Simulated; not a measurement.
# Se5Ni5, PBE +U: a self-consistent calculation at fixed positions

Program: an electronic-structure code (development build), plane waves with its own PAW datasets. The cell is a slab in vacuum. It was generated, and needn't be a real material.

## Input

Lengths are in Å, energies in eV and positions fractional. Keys for the starting density, mixing and convergence are left out.

```yaml
crystal:
  lattice:
    - [3.450098, 0.0, 0.0]
    - [-0.102033, 3.346197, 0.0]
    - [0.0, 0.0, 26.558684]
  atoms:
    - { symbol: Se, position: [0.014083, 0.018379, 0.091075] }
    - { symbol: Se, position: [0.950779, 0.079744, 0.216997] }
    - { symbol: Se, position: [0.903107, 0.171775, 0.337797] }
    - { symbol: Se, position: [0.882292, 0.200975, 0.460988] }
    - { symbol: Se, position: [0.826211, 0.253003, 0.584135] }
    - { symbol: Ni, position: [0.471916, 0.462666, 0.02788] }
    - { symbol: Ni, position: [0.457097, 0.522934, 0.15796] }
    - { symbol: Ni, position: [0.401697, 0.574739, 0.273211] }
    - { symbol: Ni, position: [0.389882, 0.635558, 0.401329] }
    - { symbol: Ni, position: [0.349539, 0.734594, 0.525212] }
kpoints:
  mp_grid: { grid: [5, 5, 1], shift: [0.0, 0.5, 0.0] }
magnetization:
  spin_polarized: false
scf:
  occupations: { method: fermi_dirac, width: 0.0985 }
  lower_state_search: "off"
hamiltonian:
  pseudopotentials: { kind: paw }
  xc: pbe
  hubbard:
    projectors: all-electron-ortho-atomic
    sites: [{ species: Ni, l: d, u_eff: 6.49 }]
basis:
  ecutwfc: 420
```

## Result

- Free energy: -56524.4893 eV per cell, -5652.4489 eV per atom (its zero depends on the PAW datasets)
- Energy extrapolated to zero smearing: -56524.3738 eV per cell
- Valence electrons: 170
- k-points at the start of the run: 13
- Spin: not polarised

Electrons near each atom are the smooth valence density's integral over a sphere (radii in Å: Se 1.40, Ni 1.38). The spheres may overlap, only waves up to 11 Å⁻¹ are summed, and the values aren't ionic charges.

| Atom | Electrons |
|---|---|
| Se 1 | 14.63 |
| Se 2 | 14.69 |
| Se 3 | 14.64 |
| Se 4 | 14.64 |
| Se 5 | 14.57 |
| Ni 6 | 17.00 |
| Ni 7 | 17.14 |
| Ni 8 | 17.19 |
| Ni 9 | 17.14 |
| Ni 10 | 17.09 |

Eigenvalues of the Hubbard occupation matrices (for one spin):

- Ni 6 3d: 0.69 0.96 0.97 0.98 0.98
- Ni 7 3d: 0.82 0.87 0.93 0.97 0.97
- Ni 8 3d: 0.81 0.85 0.93 0.97 0.98
- Ni 9 3d: 0.83 0.87 0.90 0.97 0.98
- Ni 10 3d: 0.72 0.88 0.94 0.98 0.98

Long-wave Fourier components of the smooth valence density, as its integral over the cell times exp(-iG·r), in electrons:

| h k l | d, Å | Re | Im |
|---|---|---|---|
| 0 0 1 | 26.559 | -28.3 | -77.0 |
| 0 0 2 | 13.279 | 21.7 | -18.8 |
| 0 0 3 | 8.853 | -12.2 | -3.52 |
| 0 0 4 | 6.640 | 7.98 | -19.7 |
| 0 0 5 | 5.312 | 9.33 | -2.47 |
| 0 0 6 | 4.426 | -7.12 | -15.3 |
| 0 0 7 | 3.794 | 12.3 | -5.28 |
| 1 0 0 | 3.449 | -13.3 | -8.38 |
| 1 0 1 | 3.420 | -18.6 | 1.76 |
| 1 0 -1 | 3.420 | 1.80 | -10.8 |
| 0 1 0 | 3.346 | -21.5 | -9.34 |
| 1 0 2 | 3.338 | -4.55 | -2.31 |
| 1 0 -2 | 3.338 | -10.3 | -0.91 |
| 0 1 1 | 3.320 | -4.92 | 8.25 |

This state isn't known to be the ground state.
